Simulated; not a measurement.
# Se2Sc2, r2SCAN: a self-consistent calculation at fixed positions

Program: an electronic-structure code (development build), plane waves with its own PAW datasets. The cell is a known structure type with other elements put in, at an estimated volume, with no exact symmetry. It was generated, and needn't be a real material.

## Input

Lengths are in Å, energies in eV and positions fractional. Keys for the starting density, mixing and convergence are left out.

```yaml
crystal:
  lattice:
    - [-2.6179562, -0.01223991, 2.61741942]
    - [2.59843513, 0.04576869, 2.59789836]
    - [0.05800959, 5.3566675, 0.03352878]
  atoms:
    - { symbol: Se, position: [0.006111, 0.049319, 0.488953] }
    - { symbol: Se, position: [0.518021, 0.578345, 0.982673] }
    - { symbol: Sc, position: [0.96267, 0.030972, 0.023198] }
    - { symbol: Sc, position: [0.532024, 0.494937, 0.492246] }
kpoints:
  mp_grid: { grid: [5, 5, 4], shift: [0.0, 0.5, 0.0] }
magnetization:
  spin_polarized: false
scf:
  occupations: { method: gaussian, width: 0.1628 }
  lower_state_search: "off"
hamiltonian:
  pseudopotentials: { kind: paw }
  xc: r2scan
basis:
  ecutwfc: 500
```

## Result

- Free energy: -15243.6025 eV per cell, -3810.9006 eV per atom (its zero depends on the PAW datasets)
- Energy extrapolated to zero smearing: -15243.5879 eV per cell
- Valence electrons: 54
- k-points at the start of the run: 51
- Spin: not polarised

Electrons near each atom are the smooth valence density's integral over a sphere (radii in Å: Se 1.40, Sc 1.40). The spheres may overlap, only waves up to 11 Å⁻¹ are summed, and the values aren't ionic charges.

| Atom | Electrons |
|---|---|
| Se 1 | 15.52 |
| Se 2 | 15.50 |
| Sc 3 | 9.87 |
| Sc 4 | 9.83 |

Long-wave Fourier components of the smooth valence density, as the integral over the cell of the density times exp(-iG·r), in electrons:

| h k l | d, Å | Re | Im |
|---|---|---|---|
| 0 0 1 | 5.355 | -0.14 | -1.21 |
| 1 0 0 | 3.702 | 0.02 | 4.18 |
| 0 1 0 | 3.674 | 0.75 | 0.38 |
| 0 1 1 | 3.065 | -8.56 | 5.20 |
| 1 0 -1 | 3.054 | -9.62 | 4.48 |
| 1 0 1 | 3.036 | -9.36 | -0.71 |
| 0 1 -1 | 2.995 | -6.47 | 9.91 |
| 0 0 2 | 2.678 | 31.1 | 2.47 |
| 1 -1 0 | 2.608 | 29.2 | 7.34 |
| 1 1 0 | 2.607 | 28.5 | -9.69 |
| 1 -1 -1 | 2.365 | -0.73 | 4.76 |
| 1 1 1 | 2.356 | -0.77 | -1.77 |
| 1 1 -1 | 2.333 | -1.41 | -0.23 |
| 1 -1 1 | 2.324 | -0.62 | 3.47 |

This state isn't known to be the ground state.
